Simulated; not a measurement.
# Se8In4Zn2, a composed functional: a self-consistent calculation at fixed positions

Program: an electronic-structure code (development build), plane waves with its own PAW datasets. The cell is disordered. It was generated, and needn't be a real material. It carries a charge of -1 e.

## Input

Lengths are in Å, energies in eV and positions fractional. Keys for the starting density, mixing and convergence are left out.

```yaml
crystal:
  lattice:
    - [7.387126, -0.191803, 0.577612]
    - [-0.188586, 7.905205, 1.954712]
    - [-0.156933, 1.269055, 7.486681]
  atoms:
    - { symbol: Se, position: [0.627754, 0.986679, 0.5848] }
    - { symbol: Se, position: [0.025395, 0.940177, 0.263071] }
    - { symbol: Se, position: [0.281704, 0.368749, 0.257581] }
    - { symbol: Se, position: [0.848255, 0.55398, 0.412031] }
    - { symbol: Se, position: [0.383109, 0.2007, 0.773047] }
    - { symbol: Se, position: [0.22972, 0.558518, 0.529934] }
    - { symbol: Se, position: [0.973483, 0.7583, 0.699112] }
    - { symbol: Se, position: [0.431051, 0.914546, 0.282568] }
    - { symbol: In, position: [0.702867, 0.322406, 0.191468] }
    - { symbol: In, position: [0.581415, 0.562134, 0.750733] }
    - { symbol: Zn, position: [0.992215, 0.173563, 0.579569] }
    - { symbol: Zn, position: [0.02363, 0.304225, 0.904187] }
    - { symbol: In, position: [0.278966, 0.780999, 0.971949] }
    - { symbol: In, position: [0.738902, 0.847867, 0.013274] }
kpoints:
  mp_grid: { grid: [3, 3, 3], shift: [0.0, 0.0, 0.5] }
magnetization:
  spin_polarized: false
scf:
  occupations: { method: cold, width: 0.0172 }
  lower_state_search: "off"
hamiltonian:
  pseudopotentials: { kind: paw }
  xc: { exchange: r2scan, correlation: pbe }
total_charge: -1
basis:
  ecutwfc: 500
```

## Result

- Free energy: -72905.4781 eV per cell, -5207.5342 eV per atom (its zero depends on the PAW datasets)
- Energy extrapolated to zero smearing: -72905.4777 eV per cell
- Valence electrons: 205
- k-points at the start of the run: 14
- Spin: not polarised

Electrons near each atom are the smooth valence density's integral over a sphere (radii in Å: Se 1.40, In 1.40, Zn 1.40). The spheres may overlap, only waves up to 11 Å⁻¹ are summed, and the values aren't ionic charges.

| Atom | Electrons |
|---|---|
| Se 1 | 14.78 |
| Se 2 | 14.74 |
| Se 3 | 14.77 |
| Se 4 | 14.79 |
| Se 5 | 14.77 |
| Se 6 | 14.65 |
| Se 7 | 14.78 |
| Se 8 | 14.71 |
| In 9 | 11.20 |
| In 10 | 11.22 |
| Zn 11 | 10.70 |
| Zn 12 | 10.74 |
| In 13 | 11.19 |
| In 14 | 11.21 |

Long-wave Fourier components of the smooth valence density, as the integral over the cell of the density times exp(-iG·r), in electrons:

| h k l | d, Å | Re | Im |
|---|---|---|---|
| 0 1 0 | 7.457 | 3.30 | 8.82 |
| 1 0 0 | 7.391 | 7.66 | -6.86 |
| 0 0 1 | 6.947 | -20.9 | 0.47 |
| 0 1 1 | 6.564 | 7.50 | -6.24 |
| 1 -1 0 | 5.400 | 2.44 | 2.52 |
| 1 0 1 | 5.247 | -12.4 | -3.09 |
| 1 1 0 | 5.111 | -16.6 | 11.7 |
| 1 1 1 | 4.951 | -0.31 | -25.1 |
| 1 0 -1 | 4.895 | -5.05 | -2.36 |
| 1 -1 -1 | 4.866 | 10.6 | -13.6 |
| 0 1 -1 | 4.295 | 8.59 | 1.11 |
| 0 2 1 | 4.027 | 5.65 | 4.94 |
| 1 -1 1 | 3.840 | 4.93 | 5.60 |
| 0 1 2 | 3.783 | -6.62 | 1.44 |

This state isn't known to be the ground state.
